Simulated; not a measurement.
# MoPb3, r2SCAN: a self-consistent calculation at fixed positions

Program: an electronic-structure code (development build), plane waves with its own PAW datasets. The cell is a known structure type with other elements put in, then strained and with its atoms displaced. It was generated, and needn't be a real material.

## Input

Lengths are in Å, energies in eV and positions fractional. Keys for the starting density, mixing and convergence are left out.

```yaml
crystal:
  lattice:
    - [4.808707, 0.000498, -0.002373]
    - [0.000498, 4.808221, 0.000377]
    - [-0.002373, 0.000377, 4.807178]
  atoms:
    - { symbol: Mo, position: [0.003446, 0.017561, 0.997347] }
    - { symbol: Pb, position: [0.039977, 0.504146, 0.548156] }
    - { symbol: Pb, position: [0.570473, 0.999192, 0.47296] }
    - { symbol: Pb, position: [0.533862, 0.494123, 0.020426] }
kpoints:
  mp_grid: { grid: [4, 4, 4], shift: [0.0, 0.0, 0.0] }
magnetization:
  spin_polarized: false
scf:
  occupations: { method: fermi_dirac }
  lower_state_search: "off"
hamiltonian:
  pseudopotentials: { kind: paw }
  xc: r2scan
basis:
  ecutwfc: 500
```

## Result

- Free energy: -40726.2202 eV per cell, -10181.5550 eV per atom (its zero depends on the PAW datasets)
- Energy extrapolated to zero smearing: -40726.1001 eV per cell
- Valence electrons: 56
- k-points at the start of the run: 36
- Spin: not polarised

Electrons near each atom are the smooth valence density's integral over a sphere (radii in Å: Mo 1.40, Pb 1.40). The spheres may overlap, only waves up to 11 Å⁻¹ are summed, and the values aren't ionic charges.

| Atom | Electrons |
|---|---|
| Mo 1 | 12.21 |
| Pb 2 | 12.01 |
| Pb 3 | 12.02 |
| Pb 4 | 12.01 |

Long-wave Fourier components of the smooth valence density, as its integral over the cell times exp(-iG·r), in electrons:

| h k l | d, Å | Re | Im |
|---|---|---|---|
| 1 0 0 | 4.809 | 1.17 | 3.99 |
| 0 1 0 | 4.808 | 0.19 | -1.29 |
| 0 0 1 | 4.807 | 0.78 | 0.21 |
| 1 0 -1 | 3.401 | -1.35 | -4.85 |
| 1 1 0 | 3.400 | 1.07 | 3.33 |
| 0 1 1 | 3.400 | -0.18 | -4.24 |
| 1 -1 0 | 3.400 | 0.90 | 4.33 |
| 0 1 -1 | 3.399 | -0.02 | 1.15 |
| 1 0 1 | 3.398 | 1.61 | 5.05 |
| 1 1 -1 | 2.777 | 26.3 | -5.09 |
| 1 -1 -1 | 2.777 | 26.3 | -3.71 |
| 1 1 1 | 2.775 | 25.9 | -8.40 |
| 1 -1 1 | 2.775 | 25.9 | -7.06 |
| 2 0 0 | 2.404 | 19.7 | -9.67 |

This state isn't known to be the ground state.
